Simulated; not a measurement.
# Ca3Li3Pb3, a composed functional: a self-consistent calculation at fixed positions

Program: an electronic-structure code (development build), plane waves with its own PAW datasets. The cell is strained, with displaced atoms. It was generated, and needn't be a real material.

## Input

Lengths are in Å, energies in eV and positions fractional. Keys for the starting density, mixing and convergence are left out.

```yaml
crystal:
  lattice:
    - [2.473353, 4.478254, 0.012736]
    - [-2.35616, 4.410592, -0.072274]
    - [0.18939, -0.076582, 11.190485]
  atoms:
    - { symbol: Ca, position: [0.033335, 0.97156, 0.363194] }
    - { symbol: Ca, position: [0.035493, 0.959746, 0.688622] }
    - { symbol: Ca, position: [0.000184, 0.033882, 0.002558] }
    - { symbol: Li, position: [0.682867, 0.639791, 0.204744] }
    - { symbol: Li, position: [0.67273, 0.682995, 0.804065] }
    - { symbol: Li, position: [0.335022, 0.316691, 0.486852] }
    - { symbol: Pb, position: [0.408521, 0.399692, 0.175917] }
    - { symbol: Pb, position: [0.312693, 0.351, 0.861954] }
    - { symbol: Pb, position: [0.707479, 0.589746, 0.484793] }
kpoints:
  mp_grid: { grid: [4, 4, 2], shift: [0.5, 0.5, 0.0] }
magnetization:
  spin_polarized: false
scf:
  occupations: { method: fermi_dirac }
  lower_state_search: "off"
hamiltonian:
  pseudopotentials: { kind: paw }
  xc: { exchange: r2scan, correlation: pbesol }
basis:
  ecutwfc: 500
```

## Result

- Free energy: -41902.0589 eV per cell, -4655.7843 eV per atom (its zero depends on the PAW datasets)
- Energy extrapolated to zero smearing: -41902.0055 eV per cell
- Valence electrons: 81
- k-points at the start of the run: 16
- Spin: not polarised

Electrons near each atom are the smooth valence density's integral over a sphere (radii in Å: Ca 1.40, Li 1.40, Pb 1.40). The spheres may overlap, only waves up to 11 Å⁻¹ are summed, and the values aren't ionic charges.

| Atom | Electrons |
|---|---|
| Ca 1 | 8.46 |
| Ca 2 | 8.34 |
| Ca 3 | 8.37 |
| Li 4 | 2.83 |
| Li 5 | 2.62 |
| Li 6 | 2.65 |
| Pb 7 | 12.16 |
| Pb 8 | 12.16 |
| Pb 9 | 12.21 |

Long-wave Fourier components of the smooth valence density, as its integral over the cell times exp(-iG·r), in electrons:

| h k l | d, Å | Re | Im |
|---|---|---|---|
| 0 0 1 | 11.185 | -0.04 | -1.87 |
| 0 0 2 | 5.592 | 2.14 | 7.12 |
| 1 1 0 | 4.443 | 13.2 | 5.09 |
| 1 0 0 | 4.291 | 2.81 | -6.03 |
| 0 1 0 | 4.193 | -5.11 | -5.36 |
| 1 1 -1 | 4.149 | 1.00 | 20.9 |
| 1 1 1 | 4.109 | 1.76 | 8.81 |
| 1 0 1 | 4.039 | 0.26 | -7.46 |
| 0 1 -1 | 3.974 | 0.69 | -17.3 |
| 1 0 -1 | 3.974 | -6.29 | -18.5 |
| 0 1 1 | 3.879 | 1.21 | -7.53 |
| 0 0 3 | 3.728 | -13.5 | -2.86 |
| 1 1 -2 | 3.503 | -3.14 | -5.12 |
| 1 1 2 | 3.455 | -1.59 | -17.5 |

This state isn't known to be the ground state.
